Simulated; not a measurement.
# ClLuPd2, HSE06: a self-consistent calculation at fixed positions

Program: an electronic-structure code (development build), plane waves with its own PAW datasets. The cell is a known structure type with other elements put in, then strained and with its atoms displaced. It was generated, and needn't be a real material.

## Input

Lengths are in Å, energies in eV and positions fractional. Keys for the starting density, mixing and convergence are left out.

```yaml
crystal:
  lattice:
    - [-0.000205, 3.321638, 3.32205]
    - [3.3192, 0.000366, 3.321479]
    - [3.318476, 3.320343, 0.00109]
  atoms:
    - { symbol: Cl, position: [0.464575, 0.528392, 0.541259] }
    - { symbol: Lu, position: [0.997641, 0.014395, 0.963328] }
    - { symbol: Pd, position: [0.168578, 0.358146, 0.203568] }
    - { symbol: Pd, position: [0.68509, 0.648877, 0.787874] }
kpoints:
  mp_grid: { grid: [3, 3, 3], shift: [0, 0, 0] }
magnetization:
  spin_polarized: false
scf:
  occupations: { method: fermi_dirac, width: 0.0115 }
hamiltonian:
  pseudopotentials: { kind: paw }
  xc: hse06
basis:
  ecutwfc: 420
```

## Result

The hybrid ran on the mesh above. Its free energy and density were then corrected to a 5×5×5 mesh, by adding the change that a PBE run showed between the two meshes.

- Free energy: -29763.6218 eV per cell, -7440.9054 eV per atom (its zero depends on the PAW datasets)
- Valence electrons: 68
- k-points at the start of the run: 14
- Spin: not polarised

Electrons near each atom are the smooth valence density's integral over a sphere (radii in Å: Cl 1.28, Lu 1.40, Pd 1.40). The spheres may overlap, only waves up to 11 Å⁻¹ are summed, and the values aren't ionic charges.

| Atom | Electrons |
|---|---|
| Cl 1 | 6.31 |
| Lu 2 | 23.00 |
| Pd 3 | 17.46 |
| Pd 4 | 17.59 |

Long-wave Fourier components of the smooth valence density, as its integral over the cell times exp(-iG·r), in electrons:

| h k l | d, Å | Re | Im |
|---|---|---|---|
| 1 0 0 | 3.835 | 16.2 | -0.12 |
| 1 1 1 | 3.834 | 22.9 | 8.04 |
| 0 1 0 | 3.834 | -2.02 | -0.59 |
| 0 0 1 | 3.833 | 21.7 | 5.73 |
| 1 1 0 | 3.321 | 3.25 | -9.99 |
| 1 0 1 | 3.321 | 0.29 | -6.91 |
| 0 1 1 | 3.319 | -1.80 | 0.81 |
| 2 1 1 | 2.349 | 27.2 | 16.7 |
| 1 2 1 | 2.348 | 25.4 | 4.37 |
| 1 -1 0 | 2.348 | 28.7 | 8.84 |
| 0 1 -1 | 2.348 | 27.0 | -4.94 |
| 1 0 -1 | 2.348 | 32.6 | 5.49 |
| 1 1 2 | 2.347 | 31.8 | 13.2 |
| 2 2 1 | 2.003 | 3.69 | -8.36 |

This state isn't known to be the ground state.
